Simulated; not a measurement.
# Hg3Sr3O6, BLYP: a self-consistent calculation at fixed positions

Program: an electronic-structure code (development build), plane waves with its own PAW datasets. The cell is strained, with displaced atoms. It was generated, and needn't be a real material.

## Input

Lengths are in Å, energies in eV and positions fractional. Keys for the starting density, mixing and convergence are left out.

```yaml
crystal:
  lattice:
    - [3.719976, -0.027017, -0.029227]
    - [-1.883386, 3.23446, 0.02842]
    - [-0.144799, 0.078983, 18.728292]
  atoms:
    - { symbol: Hg, position: [0.41629, 0.050042, 0.657917] }
    - { symbol: Hg, position: [0.002518, 0.403053, 0.339621] }
    - { symbol: Hg, position: [0.656789, 0.662684, 0.999416] }
    - { symbol: Sr, position: [0.383585, 0.940518, 0.1623] }
    - { symbol: Sr, position: [0.931864, 0.291942, 0.830065] }
    - { symbol: Sr, position: [0.626785, 0.60254, 0.503038] }
    - { symbol: O, position: [0.638433, 0.661282, 0.108449] }
    - { symbol: O, position: [0.318025, 0.964579, 0.767288] }
    - { symbol: O, position: [0.010909, 0.395866, 0.439538] }
    - { symbol: O, position: [0.626304, 0.61466, 0.889206] }
    - { symbol: O, position: [0.897468, 0.350132, 0.237881] }
    - { symbol: O, position: [0.374649, 0.986316, 0.562697] }
kpoints:
  mp_grid: { grid: [6, 6, 1], shift: [0.5, 0.0, 0.5] }
magnetization:
  spin_polarized: false
scf:
  occupations: { method: fermi_dirac }
  lower_state_search: "off"
hamiltonian:
  pseudopotentials: { kind: paw }
  xc: blyp
basis:
  ecutwfc: 420
```

## Result

- Free energy: -55612.0914 eV per cell, -4634.3409 eV per atom (its zero depends on the PAW datasets)
- Energy extrapolated to zero smearing: -55612.0912 eV per cell
- Valence electrons: 126
- k-points at the start of the run: 18
- Spin: not polarised

Electrons near each atom are the smooth valence density's integral over a sphere (radii in Å: Hg 1.40, Sr 1.40, O 0.95). The spheres may overlap, only waves up to 11 Å⁻¹ are summed, and the values aren't ionic charges.

| Atom | Electrons |
|---|---|
| Hg 1 | 19.05 |
| Hg 2 | 19.04 |
| Hg 3 | 18.66 |
| Sr 4 | 8.42 |
| Sr 5 | 8.25 |
| Sr 6 | 8.30 |
| O 7 | 5.70 |
| O 8 | 5.64 |
| O 9 | 5.77 |
| O 10 | 5.63 |
| O 11 | 5.70 |
| O 12 | 5.84 |

Long-wave Fourier components of the smooth valence density, as the integral over the cell of the density times exp(-iG·r), in electrons:

| h k l | d, Å | Re | Im |
|---|---|---|---|
| 0 0 1 | 18.726 | -2.28 | 0.45 |
| 0 0 2 | 9.363 | 2.27 | -0.53 |
| 0 0 3 | 6.242 | 15.1 | 0.43 |
| 0 0 4 | 4.681 | -4.68 | -2.55 |
| 0 0 5 | 3.745 | 4.45 | 0.33 |
| 1 -1 0 | 3.241 | -14.5 | -2.26 |
| 0 1 0 | 3.221 | -9.04 | 1.52 |
| 1 -1 -1 | 3.203 | 9.93 | -1.39 |
| 1 0 0 | 3.201 | -11.3 | 8.28 |
| 1 -1 1 | 3.184 | 45.3 | 7.94 |
| 0 1 1 | 3.178 | -9.92 | 44.3 |
| 0 1 -1 | 3.170 | -4.49 | -3.46 |
| 1 0 -1 | 3.160 | -19.1 | 40.7 |
| 1 0 1 | 3.150 | -1.48 | -3.56 |

This state isn't known to be the ground state.
